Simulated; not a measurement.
# Ag8As4, r2SCAN with spin-orbit coupling: a self-consistent calculation at fixed positions

Program: an electronic-structure code (development build), plane waves with its own PAW datasets. The cell is a known structure type with other elements put in, at an estimated volume. It was generated, and needn't be a real material.

## Input

Lengths are in Å, energies in eV and positions fractional. Keys for the starting density, mixing and convergence are left out.

```yaml
crystal:
  lattice:
    - [3.476091, 0.0, 0.0]
    - [1.738045, -9.021768, 0.0]
    - [0.0, 0.0, -7.044306]
  atoms:
    - { symbol: Ag, position: [0.9644, 0.0712, 0.0] }
    - { symbol: Ag, position: [0.0356, 0.9288, 0.5] }
    - { symbol: Ag, position: [0.173, 0.654, 0.893] }
    - { symbol: Ag, position: [0.827, 0.346, 0.393] }
    - { symbol: Ag, position: [0.3276, 0.3448, 0.042] }
    - { symbol: Ag, position: [0.6724, 0.6552, 0.542] }
    - { symbol: Ag, position: [0.5892, 0.8216, 0.1647] }
    - { symbol: Ag, position: [0.4108, 0.1784, 0.6647] }
    - { symbol: As, position: [0.5567, 0.8866, 0.8116] }
    - { symbol: As, position: [0.4433, 0.1134, 0.3116] }
    - { symbol: As, position: [0.2073, 0.5854, 0.2744] }
    - { symbol: As, position: [0.7927, 0.4146, 0.7744] }
kpoints:
  mp_grid: { grid: [5, 2, 3], shift: [0.0, 0.5, 0.0] }
magnetization:
  noncollinear: true
  spin_orbit: true
scf:
  occupations: { method: gaussian, width: 0.0175 }
hamiltonian:
  pseudopotentials: { kind: paw_fr }
  xc: r2scan
basis:
  ecutwfc: 500
```

## Result

- Free energy: -80214.2945 eV per cell, -6684.5245 eV per atom (its zero depends on the PAW datasets)
- Energy extrapolated to zero smearing: -80214.2938 eV per cell
- Valence electrons: 212
- k-points at the start of the run: 10
- Spin: spinor wavefunctions, with every site's spin moment under 0.01 μB

Electrons near each atom are the smooth valence density's integral over a sphere (radii in Å: Ag 1.40, As 1.40). The spheres may overlap, only waves up to 11 Å⁻¹ are summed, and the values aren't ionic charges.

| Atom | Electrons |
|---|---|
| Ag 1 | 18.02 |
| Ag 2 | 18.02 |
| Ag 3 | 18.04 |
| Ag 4 | 18.04 |
| Ag 5 | 18.11 |
| Ag 6 | 18.11 |
| Ag 7 | 18.07 |
| Ag 8 | 18.07 |
| As 9 | 14.08 |
| As 10 | 14.08 |
| As 11 | 14.01 |
| As 12 | 14.01 |

Long-wave Fourier components of the smooth valence density, as its integral over the cell times exp(-iG·r), in electrons:

| h k l | d, Å | Re | Im |
|---|---|---|---|
| 0 1 0 | 9.022 | 4.56 | 0.00 |
| 0 1 1 | 5.552 | -1.11 | 0.19 |
| 0 1 -1 | 5.552 | 1.11 | 0.19 |
| 0 2 0 | 4.511 | -7.24 | 0.00 |
| 0 2 1 | 3.799 | 2.57 | 5.41 |
| 0 2 -1 | 3.799 | -2.57 | 5.41 |
| 0 0 2 | 3.522 | 8.21 | 10.7 |
| 1 1 0 | 3.413 | -11.1 | 0.00 |
| 1 0 0 | 3.413 | -11.1 | 0.00 |
| 0 1 2 | 3.281 | 8.03 | -11.7 |
| 0 1 -2 | 3.281 | 8.03 | 11.7 |
| 1 0 1 | 3.072 | -6.01 | -21.3 |
| 1 0 -1 | 3.072 | 6.01 | -21.3 |
| 1 1 1 | 3.072 | 6.01 | 21.3 |

This state isn't known to be the ground state.
